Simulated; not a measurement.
# Sn2LaNi2, a composed functional: a self-consistent calculation at fixed positions

Program: an electronic-structure code (development build), plane waves with its own PAW datasets. The cell is a known structure type with other elements put in, then strained and with its atoms displaced. It was generated, and needn't be a real material.

## Input

Lengths are in Å, energies in eV and positions fractional. Keys for the starting density, mixing and convergence are left out.

```yaml
crystal:
  lattice:
    - [-0.000491, 4.324803, 0.000195]
    - [4.324404, -0.000491, 0.00026]
    - [2.161659, 2.161933, -4.945494]
  atoms:
    - { symbol: Sn, position: [0.375563, 0.372962, 0.226079] }
    - { symbol: Sn, position: [0.608045, 0.562932, 0.79861] }
    - { symbol: La, position: [0.94068, 0.023642, 0.992126] }
    - { symbol: Ni, position: [0.676623, 0.175133, 0.551464] }
    - { symbol: Ni, position: [0.26756, 0.741483, 0.474842] }
kpoints:
  mp_grid: { grid: [3, 3, 2], shift: [0, 0, 0] }
magnetization:
  spin_polarized: false
scf:
  occupations: { method: cold, width: 0.0567 }
hamiltonian:
  pseudopotentials: { kind: paw }
  xc: { preset: r2scan0, exx: 0.248 }
basis:
  ecutwfc: 500
```

## Result

The hybrid ran on the mesh above. Its free energy and density were then corrected to a 5×5×4 mesh, by adding the change that an r2SCAN run showed between the two meshes.

- Free energy: -30024.2000 eV per cell, -6004.8400 eV per atom (its zero depends on the PAW datasets)
- Valence electrons: 75
- k-points at the start of the run: 10
- Spin: not polarised

Electrons near each atom are the smooth valence density's integral over a sphere (radii in Å: Sn 1.40, La 1.40, Ni 1.38). The spheres may overlap, only waves up to 11 Å⁻¹ are summed, and the values aren't ionic charges.

| Atom | Electrons |
|---|---|
| Sn 1 | 13.02 |
| Sn 2 | 13.07 |
| La 3 | 8.29 |
| Ni 4 | 17.79 |
| Ni 5 | 17.77 |

Long-wave Fourier components of the smooth valence density, as its integral over the cell times exp(-iG·r), in electrons:

| h k l | d, Å | Re | Im |
|---|---|---|---|
| 0 0 1 | 4.946 | -19.0 | 2.58 |
| 1 0 0 | 3.963 | -18.0 | -0.11 |
| 1 0 1 | 3.962 | -9.69 | 2.99 |
| 0 1 0 | 3.962 | -4.27 | -2.55 |
| 0 1 1 | 3.962 | -7.75 | -2.24 |
| 1 -1 0 | 3.058 | -7.78 | 1.95 |
| 1 1 1 | 3.058 | -4.88 | -5.34 |
| 1 0 -1 | 2.622 | 22.2 | 5.13 |
| 0 1 -1 | 2.622 | -2.62 | -2.96 |
| 1 0 2 | 2.622 | 13.0 | 0.87 |
| 0 1 2 | 2.622 | 3.17 | -0.51 |
| 1 -1 1 | 2.601 | 32.2 | -3.81 |
| 1 -1 -1 | 2.601 | 28.2 | 1.12 |
| 1 1 0 | 2.601 | 26.5 | 11.0 |

This state isn't known to be the ground state.
